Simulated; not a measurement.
# O6Pr2Cs4, PBE: a self-consistent calculation at fixed positions

Program: an electronic-structure code (development build), plane waves with its own PAW datasets. The cell matches entry 1527193 of the Crystallography Open Database, at 0.986 times its volume per atom.

## Input

Lengths are in Å, energies in eV and positions fractional. Keys for the starting density, mixing and convergence are left out.

```yaml
crystal:
  lattice:
    - [5.708246, 3.842988, 0.0]
    - [5.708246, -3.842988, 0.0]
    - [0.0, 0.0, -6.397018]
  atoms:
    - { symbol: O, position: [0.1195, 0.1195, 0.0] }
    - { symbol: O, position: [0.8805, 0.8805, 0.5] }
    - { symbol: O, position: [0.8805, 0.8805, 0.0] }
    - { symbol: O, position: [0.1195, 0.1195, 0.5] }
    - { symbol: Pr, position: [0.0889, 0.9111, 0.75] }
    - { symbol: Pr, position: [0.9111, 0.0889, 0.25] }
    - { symbol: Cs, position: [0.4773, 0.1915, 0.75] }
    - { symbol: Cs, position: [0.5227, 0.8085, 0.25] }
    - { symbol: Cs, position: [0.8085, 0.5227, 0.75] }
    - { symbol: Cs, position: [0.1915, 0.4773, 0.25] }
    - { symbol: O, position: [0.35, 0.65, 0.818] }
    - { symbol: O, position: [0.65, 0.35, 0.318] }
kpoints:
  mp_grid: { grid: [3, 3, 3], shift: [0.0, 0.0, 0.5] }
magnetization:
  spin_polarized: false
scf:
  occupations: { method: fermi_dirac }
  lower_state_search: "off"
hamiltonian:
  pseudopotentials: { kind: paw }
  xc: pbe
basis:
  ecutwfc: 420
```

## Result

- Free energy: -39968.1602 eV per cell, -3330.6800 eV per atom (its zero depends on the PAW datasets)
- Energy extrapolated to zero smearing: -39967.8634 eV per cell
- Valence electrons: 98
- k-points at the start of the run: 8
- Spin: not polarised

Electrons near each atom are the smooth valence density's integral over a sphere (radii in Å: O 0.95, Pr 1.40, Cs 1.40). The spheres may overlap, only waves up to 11 Å⁻¹ are summed, and the values aren't ionic charges.

| Atom | Electrons |
|---|---|
| O 1 | 5.64 |
| O 2 | 5.64 |
| O 3 | 5.64 |
| O 4 | 5.64 |
| Pr 5 | 10.87 |
| Pr 6 | 10.87 |
| Cs 7 | 6.71 |
| Cs 8 | 6.71 |
| Cs 9 | 6.71 |
| Cs 10 | 6.71 |
| O 11 | 5.60 |
| O 12 | 5.60 |

Long-wave Fourier components of the smooth valence density, as the integral over the cell of the density times exp(-iG·r), in electrons:

| h k l | d, Å | Re | Im |
|---|---|---|---|
| 0 1 0 | 6.376 | 19.2 | 0.00 |
| 1 0 0 | 6.376 | 19.2 | 0.00 |
| 1 1 0 | 5.708 | 20.4 | 0.00 |
| 0 1 1 | 4.516 | -8.79 | 3.77 |
| 0 1 -1 | 4.516 | 8.79 | 3.77 |
| 1 0 1 | 4.516 | 8.79 | -3.77 |
| 1 0 -1 | 4.516 | -8.79 | -3.77 |
| 1 -1 0 | 3.843 | 20.4 | 0.00 |
| 1 2 0 | 3.410 | 2.17 | 0.00 |
| 2 1 0 | 3.410 | 2.17 | 0.00 |
| 1 -1 1 | 3.294 | 16.9 | 3.86 |
| 1 -1 -1 | 3.294 | -16.9 | 3.86 |
| 0 0 2 | 3.199 | -12.9 | 7.22 |
| 0 2 0 | 3.188 | 5.17 | 0.00 |

This state isn't known to be the ground state. Spin polarisation was switched off, and a magnetic state may lie much lower.
